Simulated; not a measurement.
# Ba2SMoO6, BLYP +U: a self-consistent calculation at fixed positions

Program: an electronic-structure code (development build), plane waves with its own PAW datasets. The cell is a known structure type with other elements put in, then strained and with its atoms displaced. It was generated, and needn't be a real material.

## Input

Lengths are in Å, energies in eV and positions fractional. Keys for the starting density, mixing and convergence are left out.

```yaml
crystal:
  lattice:
    - [0.002343, 4.147844, 4.161331]
    - [4.136219, 0.024015, 4.139659]
    - [4.144044, 4.133998, 0.016189]
  atoms:
    - { symbol: Ba, position: [0.247577, 0.238035, 0.261735] }
    - { symbol: Ba, position: [0.74762, 0.758645, 0.750307] }
    - { symbol: S, position: [0.499639, 0.512169, 0.496562] }
    - { symbol: Mo, position: [0.012535, 0.988394, 0.995026] }
    - { symbol: O, position: [0.749549, 0.240138, 0.249784] }
    - { symbol: O, position: [0.240726, 0.763204, 0.24208] }
    - { symbol: O, position: [0.246175, 0.754063, 0.758559] }
    - { symbol: O, position: [0.752217, 0.245686, 0.761843] }
    - { symbol: O, position: [0.249615, 0.249459, 0.745621] }
    - { symbol: O, position: [0.757866, 0.745851, 0.242511] }
kpoints:
  mp_grid: { grid: [4, 4, 4], shift: [0.5, 0.5, 0.0] }
magnetization:
  spin_polarized: true
scf:
  occupations: { method: fermi_dirac }
hamiltonian:
  pseudopotentials: { kind: paw }
  xc: blyp
  hubbard:
    projectors: all-electron-ortho-atomic
    sites: [{ species: Mo, l: d, u_eff: 0.69 }]
    double_counting: amf
basis:
  ecutwfc: 420
```

## Result

- Free energy: -21231.2030 eV per cell, -2123.1203 eV per atom (its zero depends on the PAW datasets)
- Energy extrapolated to zero smearing: -21231.1151 eV per cell
- Valence electrons: 76
- k-points at the start of the run: 32
- Spin: collinear
- Total spin moment of the cell: about 1.3 μB

Electrons near each atom are the smooth valence density's integral over a sphere (radii in Å: Ba 1.40, S 1.32, Mo 1.40, O 0.95). The spheres may overlap, only waves up to 11 Å⁻¹ are summed, and the values aren't ionic charges. The spin moments are the program's own, from other spheres that don't overlap.

| Atom | Electrons | Spin moment, μB |
|---|---|---|
| Ba 1 | 7.38 | 0.00 |
| Ba 2 | 7.38 | 0.00 |
| S 3 | 5.06 | 0.10 |
| Mo 4 | 13.05 | 0.53 |
| O 5 | 5.61 | 0.03 |
| O 6 | 5.66 | 0.03 |
| O 7 | 5.68 | 0.03 |
| O 8 | 5.63 | 0.03 |
| O 9 | 5.62 | 0.03 |
| O 10 | 5.64 | 0.03 |

Eigenvalues of the Hubbard occupation matrices (spin up; spin down):

- Mo 4 4d: 0.41 0.43 0.47 0.61 0.66; 0.31 0.32 0.34 0.38 0.40

Long-wave Fourier components of the smooth valence density, as its integral over the cell times exp(-iG·r), in electrons:

| h k l | d, Å | Re | Im |
|---|---|---|---|
| 1 1 1 | 4.793 | 7.34 | 0.43 |
| 1 0 0 | 4.789 | 7.27 | -0.79 |
| 0 0 1 | 4.768 | 7.13 | 0.24 |
| 0 1 0 | 4.756 | 8.23 | 0.98 |
| 1 1 0 | 4.142 | 12.9 | -0.23 |
| 0 1 1 | 4.139 | 12.9 | 1.33 |
| 1 0 1 | 4.129 | 12.9 | -0.22 |
| 2 1 1 | 2.938 | 7.38 | -0.41 |
| 1 0 -1 | 2.930 | 7.29 | -0.02 |
| 1 1 2 | 2.927 | 7.34 | 1.06 |
| 1 2 1 | 2.926 | 7.27 | -0.58 |
| 1 -1 0 | 2.920 | 7.18 | -1.65 |
| 0 1 -1 | 2.911 | 7.19 | 1.13 |
| 2 1 0 | 2.504 | 3.79 | -0.43 |

This state isn't known to be the ground state.
